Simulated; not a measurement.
# O6Sm2Li2, PBE +U: a self-consistent calculation at fixed positions

Program: an electronic-structure code (development build), plane waves with its own PAW datasets. The cell is a known structure type with other elements put in, at an estimated volume. It was generated, and needn't be a real material.

## Input

Lengths are in Å, energies in eV and positions fractional. Keys for the starting density, mixing and convergence are left out.

```yaml
crystal:
  lattice:
    - [5.52629726, 0.0, 0.0]
    - [-2.76314913, 4.78591931, 0.0]
    - [0.0, -3.19060856, 4.83980738]
  atoms:
    - { symbol: O, position: [0.1243, 0.4999, 0.2499] }
    - { symbol: O, position: [0.75, 0.8743, 0.2499] }
    - { symbol: O, position: [0.3756, 0.1256, 0.2499] }
    - { symbol: O, position: [0.25, 0.1256, 0.7499] }
    - { symbol: O, position: [0.8756, 0.4999, 0.7499] }
    - { symbol: O, position: [0.6243, 0.8743, 0.7499] }
    - { symbol: Sm, position: [0.0, 0.0, 0.0], spin: 5.0 }
    - { symbol: Sm, position: [0.5, 0.0, 0.5], spin: 5.0 }
    - { symbol: Li, position: [0.25, 0.5, 0.75] }
    - { symbol: Li, position: [0.75, 0.5, 0.25] }
kpoints:
  mp_grid: { grid: [4, 5, 4], shift: [0.5, 0.5, 0.0] }
magnetization:
  spin_polarized: true
scf:
  occupations: { method: gaussian, width: 0.1061 }
hamiltonian:
  pseudopotentials: { kind: paw }
  xc: pbe
  hubbard:
    projectors: all-electron-ortho-atomic
    sites: [{ species: Sm, l: f, u_eff: 3.85 }]
basis:
  ecutwfc: 420
```

## Result

- Free energy: -20302.4990 eV per cell, -2030.2499 eV per atom (its zero depends on the PAW datasets)
- Energy extrapolated to zero smearing: -20302.4816 eV per cell
- Valence electrons: 74
- k-points at the start of the run: 40
- Spin: collinear
- Total spin moment of the cell: about 6.0 μB

Electrons near each atom are the smooth valence density's integral over a sphere (radii in Å: O 0.95, Sm 1.40, Li 1.40). The spheres may overlap, only waves up to 11 Å⁻¹ are summed, and the values aren't ionic charges. The spin moments are the program's own, from other spheres that don't overlap.

| Atom | Electrons | Spin moment, μB |
|---|---|---|
| O 1 | 5.62 | -0.51 |
| O 2 | 5.62 | -0.50 |
| O 3 | 5.62 | -0.51 |
| O 4 | 5.62 | -0.50 |
| O 5 | 5.62 | -0.51 |
| O 6 | 5.62 | -0.51 |
| Sm 7 | 14.26 | 4.40 |
| Sm 8 | 14.26 | 4.40 |
| Li 9 | 2.89 | 0.00 |
| Li 10 | 2.89 | 0.00 |

Long-wave Fourier components of the smooth valence density, as its integral over the cell times exp(-iG·r), in electrons:

| h k l | d, Å | Re | Im |
|---|---|---|---|
| 0 1 0 | 3.996 | 21.6 | 0.00 |
| 1 0 -1 | 3.996 | 21.6 | 0.00 |
| 1 -1 1 | 3.996 | 21.6 | 0.00 |
| 1 -1 -1 | 2.892 | 16.6 | 0.01 |
| 0 1 -2 | 2.892 | 16.6 | 0.01 |
| 1 0 1 | 2.892 | 16.6 | -0.01 |
| 1 1 -1 | 2.763 | 7.26 | 0.00 |
| 1 -2 1 | 2.763 | 7.29 | 0.00 |
| 2 -1 0 | 2.763 | 7.26 | 0.00 |
| 0 0 2 | 2.420 | -12.5 | -0.03 |
| 1 1 -2 | 2.400 | 18.1 | -0.01 |
| 1 -2 0 | 2.400 | 18.1 | -0.01 |
| 2 -1 1 | 2.400 | 18.2 | 0.01 |
| 1 1 0 | 2.400 | -18.2 | -0.01 |

This state isn't known to be the ground state. An open f shell has many self-consistent states, and a run often ends in a higher one.
